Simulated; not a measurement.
# Na4Hg4, r2SCAN: a self-consistent calculation at fixed positions

Program: an electronic-structure code (development build), plane waves with its own PAW datasets. The cell is a crystal's, with a point defect. It was generated, and needn't be a real material.

## Input

Lengths are in Å, energies in eV and positions fractional. Keys for the starting density, mixing and convergence are left out.

```yaml
crystal:
  lattice:
    - [3.63835, 5.229929, 0.019914]
    - [3.782468, -5.325963, 0.107289]
    - [-0.092174, 0.042189, -5.338353]
  atoms:
    - { symbol: Na, position: [0.35457, 0.608464, 0.757141] }
    - { symbol: Na, position: [0.623829, 0.375618, 0.234626] }
    - { symbol: Hg, position: [0.291063, 0.129268, 0.743589] }
    - { symbol: Hg, position: [0.724201, 0.864547, 0.273489] }
    - { symbol: Na, position: [0.114311, 0.295521, 0.251061] }
    - { symbol: Hg, position: [0.886017, 0.707783, 0.753471] }
    - { symbol: Hg, position: [0.803029, 0.173679, 0.745428] }
    - { symbol: Na, position: [0.172837, 0.812347, 0.264978] }
kpoints:
  mp_grid: { grid: [3, 3, 4], shift: [0.0, 0.0, 0.0] }
magnetization:
  spin_polarized: false
scf:
  occupations: { method: gaussian, width: 0.0869 }
  lower_state_search: "off"
hamiltonian:
  pseudopotentials: { kind: paw }
  xc: r2scan
basis:
  ecutwfc: 500
```

## Result

- Free energy: -61267.0716 eV per cell, -7658.3839 eV per atom (its zero depends on the PAW datasets)
- Energy extrapolated to zero smearing: -61267.0655 eV per cell
- Valence electrons: 116
- k-points at the start of the run: 19
- Spin: not polarised

Electrons near each atom are the smooth valence density's integral over a sphere (radii in Å: Na 1.40, Hg 1.40). The spheres may overlap, only waves up to 11 Å⁻¹ are summed, and the values aren't ionic charges.

| Atom | Electrons |
|---|---|
| Na 1 | 8.25 |
| Na 2 | 8.25 |
| Hg 3 | 18.58 |
| Hg 4 | 18.58 |
| Na 5 | 8.29 |
| Hg 6 | 18.56 |
| Hg 7 | 18.55 |
| Na 8 | 8.29 |

Long-wave Fourier components of the smooth valence density, as the integral over the cell of the density times exp(-iG·r), in electrons:

| h k l | d, Å | Re | Im |
|---|---|---|---|
| 0 1 0 | 6.143 | 16.2 | 0.89 |
| 1 0 0 | 5.994 | 10.8 | 15.4 |
| 0 0 1 | 5.335 | -2.98 | 18.6 |
| 1 -1 0 | 5.276 | 13.6 | -3.20 |
| 0 1 -1 | 4.105 | -14.6 | -3.73 |
| 1 0 -1 | 4.023 | -5.29 | -7.76 |
| 0 1 1 | 3.956 | 7.90 | 0.84 |
| 1 0 1 | 3.949 | 4.37 | 5.85 |
| 1 -1 1 | 3.781 | 12.1 | -5.64 |
| 1 -1 -1 | 3.723 | -13.6 | 2.33 |
| 1 1 0 | 3.708 | -7.64 | 9.37 |
| 1 -2 0 | 3.211 | -3.71 | -5.62 |
| 2 -1 0 | 3.146 | -13.8 | -2.75 |
| 1 1 -1 | 3.095 | 2.44 | -0.92 |

This state isn't known to be the ground state.
